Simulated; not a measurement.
# I2Mg2Ba, r2SCAN: a self-consistent calculation at fixed positions

Program: an electronic-structure code (development build), plane waves with its own PAW datasets. The cell is a known structure type with other elements put in, at an estimated volume. It was generated, and needn't be a real material.

## Input

Lengths are in Å, energies in eV and positions fractional. Keys for the starting density, mixing and convergence are left out.

```yaml
crystal:
  lattice:
    - [2.519654, 4.364165, 0.0]
    - [-2.519654, 4.364165, 0.0]
    - [0.0, 0.0, 8.523274]
  atoms:
    - { symbol: I, position: [0.3333, 0.3334, 0.2641] }
    - { symbol: I, position: [0.6667, 0.6666, 0.7359] }
    - { symbol: Mg, position: [0.3333, 0.3334, 0.6274] }
    - { symbol: Mg, position: [0.6667, 0.6666, 0.3726] }
    - { symbol: Ba, position: [0.0, 0.0, 0.0] }
kpoints:
  mp_grid: { grid: [4, 4, 2], shift: [0.0, 0.0, 0.5] }
magnetization:
  spin_polarized: false
scf:
  occupations: { method: fermi_dirac }
  lower_state_search: "off"
hamiltonian:
  pseudopotentials: { kind: paw }
  xc: r2scan
basis:
  ecutwfc: 500
```

## Result

- Free energy: -24874.3066 eV per cell, -4974.8613 eV per atom (its zero depends on the PAW datasets)
- Energy extrapolated to zero smearing: -24874.2389 eV per cell
- Valence electrons: 64
- k-points at the start of the run: 10
- Spin: not polarised

Electrons near each atom are the smooth valence density's integral over a sphere (radii in Å: I 1.40, Mg 1.40, Ba 1.40). The spheres may overlap, only waves up to 11 Å⁻¹ are summed, and the values aren't ionic charges.

| Atom | Electrons |
|---|---|
| I 1 | 15.12 |
| I 2 | 15.12 |
| Mg 3 | 8.78 |
| Mg 4 | 8.78 |
| Ba 5 | 7.35 |

Long-wave Fourier components of the smooth valence density, as its integral over the cell times exp(-iG·r), in electrons:

| h k l | d, Å | Re | Im |
|---|---|---|---|
| 0 0 1 | 8.523 | -7.38 | 0.00 |
| 0 1 0 | 4.364 | -15.6 | 0.00 |
| 1 0 0 | 4.364 | -15.5 | 0.00 |
| 1 1 0 | 4.364 | -15.5 | 0.00 |
| 0 0 2 | 4.262 | -20.2 | 0.00 |
| 0 1 1 | 3.885 | 0.16 | 0.00 |
| 0 1 -1 | 3.885 | 22.7 | 0.00 |
| 1 1 1 | 3.885 | 22.7 | 0.00 |
| 1 1 -1 | 3.885 | 0.15 | 0.00 |
| 1 0 1 | 3.885 | 0.15 | 0.00 |
| 1 0 -1 | 3.885 | 22.7 | 0.00 |
| 0 1 2 | 3.049 | 4.72 | 0.00 |
| 0 1 -2 | 3.049 | 22.9 | 0.00 |
| 1 0 2 | 3.049 | 4.70 | 0.00 |

This state isn't known to be the ground state.
